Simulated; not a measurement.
# Ru2Hf2, r2SCAN with spin-orbit coupling: a self-consistent calculation at fixed positions

Program: an electronic-structure code (development build), plane waves with its own PAW datasets. The cell is strained, with displaced atoms. It was generated, and needn't be a real material.

## Input

Lengths are in Å, energies in eV and positions fractional. Keys for the starting density, mixing and convergence are left out.

```yaml
crystal:
  lattice:
    - [3.316115, -0.011363, -3.244211]
    - [-0.000888, 3.316829, 0.010475]
    - [3.279168, 0.009588, 3.207264]
  atoms:
    - { symbol: Ru, position: [0.009277, 0.499859, 0.502029] }
    - { symbol: Ru, position: [0.491395, 0.493648, 0.000602] }
    - { symbol: Hf, position: [0.999608, 0.990954, 0.000511] }
    - { symbol: Hf, position: [0.518708, 0.996798, 0.508497] }
kpoints:
  mp_grid: { grid: [4, 5, 4], shift: [0.0, 0.0, 0.0] }
magnetization:
  noncollinear: true
  spin_orbit: true
scf:
  occupations: { method: fermi_dirac, width: 0.0426 }
hamiltonian:
  pseudopotentials: { kind: paw_fr }
  xc: r2scan
basis:
  ecutwfc: 500
```

## Result

- Free energy: -43186.8935 eV per cell, -10796.7234 eV per atom (its zero depends on the PAW datasets)
- Energy extrapolated to zero smearing: -43186.8908 eV per cell
- Valence electrons: 84
- k-points at the start of the run: 42
- Spin: spinor wavefunctions, with every site's spin moment under 0.01 μB

Electrons near each atom are the smooth valence density's integral over a sphere (radii in Å: Ru 1.40, Hf 1.40). The spheres may overlap, only waves up to 11 Å⁻¹ are summed, and the values aren't ionic charges.

| Atom | Electrons |
|---|---|
| Ru 1 | 15.22 |
| Ru 2 | 15.22 |
| Hf 3 | 24.03 |
| Hf 4 | 24.02 |

Long-wave Fourier components of the smooth valence density, as its integral over the cell times exp(-iG·r), in electrons:

| h k l | d, Å | Re | Im |
|---|---|---|---|
| 1 0 0 | 4.638 | 0.15 | 1.13 |
| 0 0 1 | 4.586 | 0.03 | 1.20 |
| 0 1 0 | 3.317 | 15.8 | 1.00 |
| 1 0 1 | 3.297 | 15.6 | -2.95 |
| 1 0 -1 | 3.225 | 15.7 | -1.20 |
| 1 -1 0 | 2.704 | 0.14 | 1.96 |
| 0 1 1 | 2.693 | -0.01 | 0.98 |
| 1 1 0 | 2.692 | 0.02 | 3.82 |
| 0 1 -1 | 2.682 | 0.02 | -0.47 |
| 1 -1 1 | 2.339 | 42.8 | -3.97 |
| 1 1 1 | 2.338 | 42.8 | -1.20 |
| 1 -1 -1 | 2.320 | 42.6 | -2.12 |
| 2 0 0 | 2.319 | 42.2 | -3.28 |
| 1 1 -1 | 2.305 | 42.3 | 0.64 |

This state isn't known to be the ground state.
